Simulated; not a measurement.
# Lu3Pd3Tl3, r2SCAN: a self-consistent calculation at fixed positions

Program: an electronic-structure code (development build), plane waves with its own PAW datasets. The cell is a known structure type with other elements put in, then strained and with its atoms displaced. It was generated, and needn't be a real material.

## Input

Lengths are in Å, energies in eV and positions fractional. Keys for the starting density, mixing and convergence are left out.

```yaml
crystal:
  lattice:
    - [7.446483, 0.24766, -0.048014]
    - [-3.508762, 6.408778, 0.198932]
    - [-0.02369, 0.099657, 3.829483]
  atoms:
    - { symbol: Lu, position: [0.584183, 0.998985, 0.502492] }
    - { symbol: Lu, position: [0.410909, 0.41794, 0.504972] }
    - { symbol: Lu, position: [0.998285, 0.584121, 0.492493] }
    - { symbol: Pd, position: [0.998125, 0.997354, 0.498095] }
    - { symbol: Tl, position: [0.241213, 0.001128, 0.009427] }
    - { symbol: Tl, position: [0.758489, 0.763775, 0.992245] }
    - { symbol: Tl, position: [0.007412, 0.255357, 0.999231] }
    - { symbol: Pd, position: [0.334561, 0.665769, 0.996134] }
    - { symbol: Pd, position: [0.663279, 0.324806, 0.008561] }
kpoints:
  mp_grid: { grid: [3, 3, 5], shift: [0.5, 0.0, 0.0] }
magnetization:
  spin_polarized: true
  magnetic_field: -7.98
scf:
  occupations: { method: gaussian, width: 0.1081 }
hamiltonian:
  pseudopotentials: { kind: paw }
  xc: r2scan
basis:
  ecutwfc: 500
```

## Result

- Free energy: -99569.2724 eV per cell, -11063.2525 eV per atom (its zero depends on the PAW datasets)
- Energy extrapolated to zero smearing: -99569.2567 eV per cell
- Valence electrons: 168
- k-points at the start of the run: 23
- Spin: collinear, with every site's spin moment under 0.01 μB

Electrons near each atom are the smooth valence density's integral over a sphere (radii in Å: Lu 1.40, Pd 1.40, Tl 1.40). The spheres may overlap, only waves up to 11 Å⁻¹ are summed, and the values aren't ionic charges.

| Atom | Electrons |
|---|---|
| Lu 1 | 22.82 |
| Lu 2 | 22.82 |
| Lu 3 | 22.80 |
| Pd 4 | 17.69 |
| Tl 5 | 11.57 |
| Tl 6 | 11.56 |
| Tl 7 | 11.58 |
| Pd 8 | 17.44 |
| Pd 9 | 17.41 |

Long-wave Fourier components of the smooth valence density, as its integral over the cell times exp(-iG·r), in electrons:

| h k l | d, Å | Re | Im |
|---|---|---|---|
| 1 0 0 | 6.650 | -4.12 | -0.80 |
| 0 1 0 | 6.515 | -4.15 | 0.08 |
| 1 -1 0 | 6.279 | -4.55 | 1.61 |
| 1 1 0 | 3.864 | 7.88 | 21.7 |
| 0 0 1 | 3.825 | -18.4 | -0.63 |
| 2 -1 0 | 3.717 | 10.0 | -22.0 |
| 1 -2 0 | 3.646 | 9.25 | 16.5 |
| 0 1 1 | 3.378 | -3.88 | -0.87 |
| 1 0 1 | 3.335 | -3.98 | -1.81 |
| 2 0 0 | 3.325 | 27.9 | 0.32 |
| 1 -1 -1 | 3.324 | -2.17 | -1.56 |
| 1 0 -1 | 3.296 | -4.34 | 1.18 |
| 0 2 0 | 3.257 | 27.5 | 1.34 |
| 0 1 -1 | 3.224 | -2.83 | -1.06 |

This state isn't known to be the ground state.
